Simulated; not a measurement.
# RuLu3N, a composed functional: a self-consistent calculation at fixed positions

Program: an electronic-structure code (development build), plane waves with its own PAW datasets. The cell is a known structure type with other elements put in, at an estimated volume. It was generated, and needn't be a real material.

## Input

Lengths are in Å, energies in eV and positions fractional. Keys for the starting density, mixing and convergence are left out.

```yaml
crystal:
  lattice:
    - [4.51096919, 0.0, 0.0]
    - [0.0, 4.51096919, 0.0]
    - [0.0, 0.0, 4.51096919]
  atoms:
    - { symbol: Ru, position: [0.0, 0.0, 0.0] }
    - { symbol: Lu, position: [0.0, 0.5, 0.5] }
    - { symbol: Lu, position: [0.5, 0.0, 0.5] }
    - { symbol: Lu, position: [0.5, 0.5, 0.0] }
    - { symbol: "N", position: [0.5, 0.5, 0.5] }
kpoints:
  mp_grid: { grid: [4, 4, 4], shift: [0.5, 0.5, 0.5] }
magnetization:
  spin_polarized: false
scf:
  occupations: { method: fermi_dirac }
  lower_state_search: "off"
hamiltonian:
  pseudopotentials: { kind: paw }
  xc:
    exchange: { pbe: { weight: 1.0, kappa: 0.578, mu: 0.2639 } }
    correlation: lda
basis:
  ecutwfc: 420
```

## Result

- Free energy: -50933.5213 eV per cell, -10186.7043 eV per atom (its zero depends on the PAW datasets)
- Energy extrapolated to zero smearing: -50933.4738 eV per cell
- Valence electrons: 96
- k-points at the start of the run: 4
- Spin: not polarised

Electrons near each atom are the smooth valence density's integral over a sphere (radii in Å: Ru 1.40, Lu 1.40, N 1.02). The spheres may overlap, only waves up to 11 Å⁻¹ are summed, and the values aren't ionic charges.

| Atom | Electrons |
|---|---|
| Ru 1 | 15.03 |
| Lu 2 | 23.15 |
| Lu 3 | 23.15 |
| Lu 4 | 23.15 |
| N 5 | 5.15 |

Long-wave Fourier components of the smooth valence density, as its integral over the cell times exp(-iG·r), in electrons:

| h k l | d, Å | Re | Im |
|---|---|---|---|
| 0 0 1 | 4.511 | -12.2 | 0.00 |
| 0 1 0 | 4.511 | -12.2 | 0.00 |
| 1 0 0 | 4.511 | -12.2 | 0.00 |
| 0 1 1 | 3.190 | -3.85 | 0.00 |
| 0 1 -1 | 3.190 | -3.85 | 0.00 |
| 1 0 1 | 3.190 | -3.85 | 0.00 |
| 1 0 -1 | 3.190 | -3.85 | 0.00 |
| 1 1 0 | 3.190 | -3.85 | 0.00 |
| 1 -1 0 | 3.190 | -3.85 | 0.00 |
| 1 1 1 | 2.604 | 52.4 | 0.00 |
| 1 1 -1 | 2.604 | 52.4 | 0.00 |
| 1 -1 1 | 2.604 | 52.4 | 0.00 |
| 1 -1 -1 | 2.604 | 52.4 | 0.00 |
| 0 0 2 | 2.256 | 51.9 | 0.00 |

This state isn't known to be the ground state.
